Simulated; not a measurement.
# SbTe2I2, a composed functional: a self-consistent calculation at fixed positions

Program: an electronic-structure code (development build), plane waves with its own PAW datasets. The cell is a crystal's, with a point defect. It was generated, and needn't be a real material.

## Input

Lengths are in Å, energies in eV and positions fractional. Keys for the starting density, mixing and convergence are left out.

```yaml
crystal:
  lattice:
    - [7.799573, -0.005668, -0.008383]
    - [0.412707, 6.106623, 4.04178]
    - [-1.217483, -1.047727, 4.056798]
  atoms:
    - { symbol: Sb, position: [0.756094, 0.494038, 0.51923] }
    - { symbol: Te, position: [0.081461, 0.291276, 0.845338] }
    - { symbol: Te, position: [0.886751, 0.680706, 0.115021] }
    - { symbol: I, position: [0.593462, 0.246688, 0.103766] }
    - { symbol: I, position: [0.383589, 0.774615, 0.885693] }
kpoints:
  mp_grid: { grid: [1, 2, 3], shift: [0, 0, 0] }
magnetization:
  spin_polarized: false
scf:
  occupations: { method: fermi_dirac }
hamiltonian:
  pseudopotentials: { kind: paw }
  xc: { exchange: pbe, correlation: pbe, exx: { coeff: 0.277 } }
basis:
  ecutwfc: 420
```

## Result

The hybrid ran on the mesh above. Its free energy and density were then corrected to a 3×3×5 mesh, by adding the change that a PBE run showed between the two meshes.

- Free energy: -35487.3520 eV per cell, -7097.4704 eV per atom (its zero depends on the PAW datasets)
- Valence electrons: 81
- k-points at the start of the run: 4
- Spin: not polarised

Electrons near each atom are the smooth valence density's integral over a sphere (radii in Å: Sb 1.40, Te 1.40, I 1.40). The spheres may overlap, only waves up to 11 Å⁻¹ are summed, and the values aren't ionic charges.

| Atom | Electrons |
|---|---|
| Sb 1 | 13.18 |
| Te 2 | 13.93 |
| Te 3 | 14.11 |
| I 4 | 15.03 |
| I 5 | 14.99 |

Long-wave Fourier components of the smooth valence density, as its integral over the cell times exp(-iG·r), in electrons:

| h k l | d, Å | Re | Im |
|---|---|---|---|
| 1 0 0 | 7.402 | -0.49 | 13.9 |
| 0 1 0 | 6.924 | -20.1 | -1.48 |
| 1 1 0 | 5.486 | -5.75 | -16.3 |
| 1 -1 0 | 4.715 | -12.6 | -13.9 |
| 1 0 -1 | 4.055 | -21.6 | -11.8 |
| 0 1 1 | 4.053 | 7.43 | 1.89 |
| 0 0 1 | 3.961 | 23.4 | 3.80 |
| 1 -1 -1 | 3.959 | 18.3 | 8.20 |
| 2 0 0 | 3.701 | 2.98 | 3.31 |
| 2 1 0 | 3.490 | -31.6 | -8.03 |
| 0 2 0 | 3.462 | -27.9 | 0.88 |
| 1 2 0 | 3.335 | 14.1 | 6.85 |
| 2 0 -1 | 3.255 | 17.0 | 1.49 |
| 1 1 1 | 3.254 | 19.6 | 9.45 |

This state isn't known to be the ground state.
